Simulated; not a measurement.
# LaAs, a composed functional: a self-consistent calculation at fixed positions

Program: an electronic-structure code (development build), plane waves with its own PAW datasets. The cell matches entry 9008656 of the Crystallography Open Database, at 1.045 times its volume per atom.

## Input

Lengths are in Å, energies in eV and positions fractional. Keys for the starting density, mixing and convergence are left out.

```yaml
crystal:
  lattice:
    - [0.0, 3.10798497, 3.10798497]
    - [3.10798497, 0.0, 3.10798497]
    - [3.10798497, 3.10798497, 0.0]
  atoms:
    - { symbol: La, position: [0.0, 0.0, 0.0] }
    - { symbol: As, position: [0.5, 0.5, 0.5] }
kpoints:
  mp_grid: { grid: [5, 5, 5], shift: [0.0, 0.0, 0.0] }
magnetization:
  spin_polarized: false
scf:
  occupations: { method: fermi_dirac, width: 0.0645 }
  lower_state_search: "off"
hamiltonian:
  pseudopotentials: { kind: paw }
  xc: { exchange: pbe, correlation: lyp }
basis:
  ecutwfc: 420
```

## Result

- Free energy: -11103.8232 eV per cell, -5551.9116 eV per atom (its zero depends on the PAW datasets)
- Energy extrapolated to zero smearing: -11103.8200 eV per cell
- Valence electrons: 26
- k-points at the start of the run: 10
- Spin: not polarised

Electrons near each atom are the smooth valence density's integral over a sphere (radii in Å: La 1.40, As 1.40). The spheres may overlap, only waves up to 11 Å⁻¹ are summed, and the values aren't ionic charges.

| Atom | Electrons |
|---|---|
| La 1 | 8.18 |
| As 2 | 14.21 |

Long-wave Fourier components of the smooth valence density, as its integral over the cell times exp(-iG·r), in electrons:

| h k l | d, Å | Re | Im |
|---|---|---|---|
| 0 1 0 | 3.589 | -6.12 | 0.00 |
| 1 0 0 | 3.589 | -6.12 | 0.00 |
| 0 0 1 | 3.589 | -6.12 | 0.00 |
| 1 1 1 | 3.589 | -6.12 | 0.00 |
| 1 1 0 | 3.108 | 14.6 | 0.00 |
| 0 1 1 | 3.108 | 14.6 | 0.00 |
| 1 0 1 | 3.108 | 14.6 | 0.00 |
| 1 -1 0 | 2.198 | 9.78 | 0.00 |
| 0 1 -1 | 2.198 | 9.78 | 0.00 |
| 1 0 -1 | 2.198 | 9.78 | 0.00 |
| 1 1 2 | 2.198 | 9.78 | 0.00 |
| 1 2 1 | 2.198 | 9.78 | 0.00 |
| 2 1 1 | 2.198 | 9.78 | 0.00 |
| 0 2 1 | 1.874 | -5.48 | 0.00 |

This state isn't known to be the ground state.
